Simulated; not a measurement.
# Hf2Ge4, PBE0: a self-consistent calculation at fixed positions

Program: an electronic-structure code (development build), plane waves with its own PAW datasets. The cell is strained, with displaced atoms. It was generated, and needn't be a real material.

## Input

Lengths are in Å, energies in eV and positions fractional. Keys for the starting density, mixing and convergence are left out.

```yaml
crystal:
  lattice:
    - [3.865245, 0.030151, 0.033811]
    - [1.873338, -7.462984, -0.004282]
    - [-0.033495, -0.010675, -3.814544]
  atoms:
    - { symbol: Hf, position: [0.088649, 0.820908, 0.796217] }
    - { symbol: Hf, position: [0.860229, 0.236939, 0.264172] }
    - { symbol: Ge, position: [0.785252, 0.485785, 0.745263] }
    - { symbol: Ge, position: [0.265361, 0.499291, 0.286835] }
    - { symbol: Ge, position: [0.484861, 0.112443, 0.730457] }
    - { symbol: Ge, position: [0.581729, 0.871643, 0.245023] }
kpoints:
  mp_grid: { grid: [3, 2, 3], shift: [0, 0, 0] }
magnetization:
  spin_polarized: false
scf:
  occupations: { method: fermi_dirac }
hamiltonian:
  pseudopotentials: { kind: paw }
  xc: pbe0
basis:
  ecutwfc: 420
```

## Result

The hybrid ran on the mesh above. Its free energy and density were then corrected to a 5×3×5 mesh, by adding the change that a PBE run showed between the two meshes.

- Free energy: -48623.9627 eV per cell, -8103.9938 eV per atom (its zero depends on the PAW datasets)
- Valence electrons: 108
- k-points at the start of the run: 10
- Spin: not polarised

Electrons near each atom are the smooth valence density's integral over a sphere (radii in Å: Hf 1.40, Ge 1.40). The spheres may overlap, only waves up to 11 Å⁻¹ are summed, and the values aren't ionic charges.

| Atom | Electrons |
|---|---|
| Hf 1 | 23.95 |
| Hf 2 | 24.08 |
| Ge 3 | 13.07 |
| Ge 4 | 13.06 |
| Ge 5 | 13.20 |
| Ge 6 | 13.17 |

Long-wave Fourier components of the smooth valence density, as its integral over the cell times exp(-iG·r), in electrons:

| h k l | d, Å | Re | Im |
|---|---|---|---|
| 0 1 0 | 7.477 | 5.23 | -2.56 |
| 0 0 1 | 3.814 | 0.12 | -0.59 |
| 1 0 0 | 3.756 | 10.4 | 8.89 |
| 0 2 0 | 3.739 | -9.15 | 14.3 |
| 1 1 0 | 3.727 | 13.1 | 2.46 |
| 0 1 1 | 3.405 | -15.6 | 14.3 |
| 0 1 -1 | 3.390 | 23.8 | 0.96 |
| 1 -1 0 | 3.078 | -25.9 | -2.38 |
| 1 2 0 | 3.031 | -18.2 | 3.05 |
| 1 0 -1 | 2.701 | -4.11 | -6.10 |
| 1 1 -1 | 2.687 | 10.6 | 1.65 |
| 0 2 1 | 2.677 | -2.02 | 13.1 |
| 0 2 -1 | 2.663 | -5.93 | -2.80 |
| 1 0 1 | 2.652 | 11.9 | 3.09 |

This state isn't known to be the ground state.
